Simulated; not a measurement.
# Ni2As2, a composed functional: a self-consistent calculation at fixed positions

Program: an electronic-structure code (development build), plane waves with its own PAW datasets. The cell matches entry 9008902 of the Crystallography Open Database, at 1.006 times its volume per atom.

## Input

Lengths are in Å, energies in eV and positions fractional. Keys for the starting density, mixing and convergence are left out.

```yaml
crystal:
  lattice:
    - [3.60889333, 0.0, 0.0]
    - [-1.80444667, 3.1253898, 0.0]
    - [0.0, 0.0, 5.01858598]
  atoms:
    - { symbol: Ni, position: [0.0, 0.0, 0.0], spin: 2.0 }
    - { symbol: Ni, position: [0.0, 0.0, 0.5], spin: 2.0 }
    - { symbol: As, position: [0.33333, 0.66667, 0.25] }
    - { symbol: As, position: [0.66666, 0.33333, 0.75] }
kpoints:
  mp_grid: { grid: [6, 6, 4], shift: [0, 0, 0] }
magnetization:
  spin_polarized: true
scf:
  occupations: { method: gaussian, width: 0.0967 }
hamiltonian:
  pseudopotentials: { kind: paw }
  xc: { preset: r2scan0, exx: 0.336 }
basis:
  ecutwfc: 500
```

## Result

- Free energy: -21411.0085 eV per cell, -5352.7521 eV per atom (its zero depends on the PAW datasets)
- Energy extrapolated to zero smearing: -21411.0082 eV per cell
- Valence electrons: 66
- k-points at the start of the run: 21
- Spin: collinear
- Total spin moment of the cell: about 2.2 μB

Electrons near each atom are the smooth valence density's integral over a sphere (radii in Å: Ni 1.38, As 1.40). The spheres may overlap, only waves up to 11 Å⁻¹ are summed, and the values aren't ionic charges. The spin moments are the program's own, from other spheres that don't overlap.

| Atom | Electrons | Spin moment, μB |
|---|---|---|
| Ni 1 | 17.95 | 1.32 |
| Ni 2 | 17.95 | 1.32 |
| As 3 | 14.40 | -0.12 |
| As 4 | 14.40 | -0.12 |

Long-wave Fourier components of the smooth valence density, as its integral over the cell times exp(-iG·r), in electrons:

| h k l | d, Å | Re | Im |
|---|---|---|---|
| 0 1 0 | 3.125 | 17.3 | 0.00 |
| 1 0 0 | 3.125 | 17.3 | 0.00 |
| 1 -1 0 | 3.125 | 17.3 | 0.00 |
| 0 1 1 | 2.653 | 16.0 | 0.00 |
| 0 1 -1 | 2.653 | -16.0 | 0.00 |
| 1 0 1 | 2.653 | -16.0 | 0.00 |
| 1 0 -1 | 2.653 | 16.0 | 0.00 |
| 1 -1 1 | 2.653 | 15.9 | 0.00 |
| 1 -1 -1 | 2.653 | -15.9 | 0.00 |
| 0 0 2 | 2.509 | 6.95 | 0.00 |
| 0 1 2 | 1.957 | 27.5 | 0.00 |
| 0 1 -2 | 1.957 | 27.5 | 0.00 |
| 1 0 2 | 1.957 | 27.5 | 0.00 |
| 1 0 -2 | 1.957 | 27.5 | 0.00 |

This state isn't known to be the ground state.
